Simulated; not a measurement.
# Te4Rh, a composed functional: a self-consistent calculation at fixed positions

Program: an electronic-structure code (development build), plane waves with its own PAW datasets. The cell is a crystal's, with a point defect. It was generated, and needn't be a real material.

## Input

Lengths are in Å, energies in eV and positions fractional. Keys for the starting density, mixing and convergence are left out.

```yaml
crystal:
  lattice:
    - [6.042295, 3.523898, 0.006368]
    - [-2.006252, 3.510307, 0.006006]
    - [0.000248, 0.009649, 5.582719]
  atoms:
    - { symbol: Te, position: [0.171573, 0.507373, 0.77994] }
    - { symbol: Te, position: [0.66355, 0.937259, 0.767628] }
    - { symbol: Te, position: [0.307304, 0.061367, 0.273703] }
    - { symbol: Te, position: [0.823403, 0.43378, 0.253608] }
    - { symbol: Rh, position: [0.034226, 0.990994, 0.962874] }
kpoints:
  mp_grid: { grid: [3, 5, 3], shift: [0.0, 0.0, 0.0] }
magnetization:
  spin_polarized: false
scf:
  occupations: { method: fermi_dirac, width: 0.0232 }
  lower_state_search: "off"
hamiltonian:
  pseudopotentials: { kind: paw }
  xc: { exchange: { pbe: 0.31, slater: 0.69 }, correlation: pbe }
basis:
  ecutwfc: 420
```

## Result

- Free energy: -33615.7818 eV per cell, -6723.1564 eV per atom (its zero depends on the PAW datasets)
- Energy extrapolated to zero smearing: -33615.7787 eV per cell
- Valence electrons: 81
- k-points at the start of the run: 23
- Spin: not polarised

Electrons near each atom are the smooth valence density's integral over a sphere (radii in Å: Te 1.40, Rh 1.40). The spheres may overlap, only waves up to 11 Å⁻¹ are summed, and the values aren't ionic charges.

| Atom | Electrons |
|---|---|
| Te 1 | 14.10 |
| Te 2 | 13.82 |
| Te 3 | 13.89 |
| Te 4 | 13.82 |
| Rh 5 | 16.41 |

Long-wave Fourier components of the smooth valence density, as its integral over the cell times exp(-iG·r), in electrons:

| h k l | d, Å | Re | Im |
|---|---|---|---|
| 1 0 0 | 6.995 | 15.8 | -4.22 |
| 0 0 1 | 5.583 | 16.0 | 3.22 |
| 1 0 1 | 4.367 | 14.0 | -0.91 |
| 1 0 -1 | 4.359 | 13.2 | -3.52 |
| 0 1 0 | 4.043 | 12.2 | -3.30 |
| 1 1 0 | 3.514 | -8.74 | -4.42 |
| 2 0 0 | 3.497 | -14.0 | -7.76 |
| 1 -1 0 | 3.487 | -3.16 | -1.07 |
| 0 1 1 | 3.279 | -3.06 | 3.79 |
| 0 1 -1 | 3.270 | 21.2 | -0.22 |
| 1 1 1 | 2.978 | -19.6 | -0.55 |
| 1 1 -1 | 2.969 | 38.5 | 3.96 |
| 2 0 1 | 2.966 | 39.0 | -2.41 |
| 2 0 -1 | 2.961 | -20.9 | -13.1 |

This state isn't known to be the ground state.
